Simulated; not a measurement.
# Zr6Bi6, PBE: a self-consistent calculation at fixed positions

Program: an electronic-structure code (development build), plane waves with its own PAW datasets. The cell is disordered. It was generated, and needn't be a real material.

## Input

Lengths are in Å, energies in eV and positions fractional. Keys for the starting density, mixing and convergence are left out.

```yaml
crystal:
  lattice:
    - [6.576683, -0.324651, -0.02287]
    - [-1.786143, 7.09771, -0.272047]
    - [0.073989, 1.366283, 7.003298]
  atoms:
    - { symbol: Zr, position: [0.793088, 0.852686, 0.560778] }
    - { symbol: Zr, position: [0.291239, 0.592313, 0.321694] }
    - { symbol: Zr, position: [0.734607, 0.500813, 0.299732] }
    - { symbol: Zr, position: [0.974855, 0.496739, 0.688118] }
    - { symbol: Zr, position: [0.382769, 0.111903, 0.113625] }
    - { symbol: Zr, position: [0.992789, 0.278735, 0.098807] }
    - { symbol: Bi, position: [0.396109, 0.418006, 0.772095] }
    - { symbol: Bi, position: [0.209425, 0.170525, 0.488158] }
    - { symbol: Bi, position: [0.618633, 0.179987, 0.629903] }
    - { symbol: Bi, position: [0.690823, 0.881281, 0.128472] }
    - { symbol: Bi, position: [0.33527, 0.831718, 0.63623] }
    - { symbol: Bi, position: [0.071869, 0.755507, 0.992413] }
kpoints:
  mp_grid: { grid: [3, 3, 3], shift: [0.5, 0.5, 0.0] }
magnetization:
  spin_polarized: false
scf:
  occupations: { method: fermi_dirac }
  lower_state_search: "off"
hamiltonian:
  pseudopotentials: { kind: paw }
  xc: pbe
basis:
  ecutwfc: 420
```

## Result

- Free energy: -99476.7284 eV per cell, -8289.7274 eV per atom (its zero depends on the PAW datasets)
- Energy extrapolated to zero smearing: -99476.5091 eV per cell
- Valence electrons: 162
- k-points at the start of the run: 14
- Spin: not polarised

Electrons near each atom are the smooth valence density's integral over a sphere (radii in Å: Zr 1.40, Bi 1.40). The spheres may overlap, only waves up to 11 Å⁻¹ are summed, and the values aren't ionic charges.

| Atom | Electrons |
|---|---|
| Zr 1 | 9.93 |
| Zr 2 | 10.01 |
| Zr 3 | 9.98 |
| Zr 4 | 10.14 |
| Zr 5 | 9.92 |
| Zr 6 | 9.96 |
| Bi 7 | 12.96 |
| Bi 8 | 13.10 |
| Bi 9 | 13.16 |
| Bi 10 | 13.04 |
| Bi 11 | 13.15 |
| Bi 12 | 13.00 |

Long-wave Fourier components of the smooth valence density, as its integral over the cell times exp(-iG·r), in electrons:

| h k l | d, Å | Re | Im |
|---|---|---|---|
| 0 0 1 | 7.052 | -11.6 | 3.99 |
| 0 1 0 | 6.925 | -0.20 | 0.57 |
| 1 0 0 | 6.294 | -4.22 | -10.7 |
| 1 -1 0 | 5.538 | -6.05 | -3.70 |
| 0 1 1 | 5.367 | 3.84 | 3.38 |
| 1 0 1 | 4.798 | 19.0 | -3.24 |
| 0 1 -1 | 4.603 | -2.41 | 9.44 |
| 1 0 -1 | 4.600 | 2.34 | 7.06 |
| 1 -1 -1 | 4.546 | -9.69 | 9.94 |
| 1 -1 1 | 4.187 | 5.22 | -10.2 |
| 1 1 0 | 4.096 | -14.7 | 11.1 |
| 1 1 1 | 3.739 | -16.0 | 15.7 |
| 0 0 2 | 3.526 | 0.61 | -36.4 |
| 1 -2 0 | 3.499 | 7.50 | 7.82 |

This state isn't known to be the ground state.
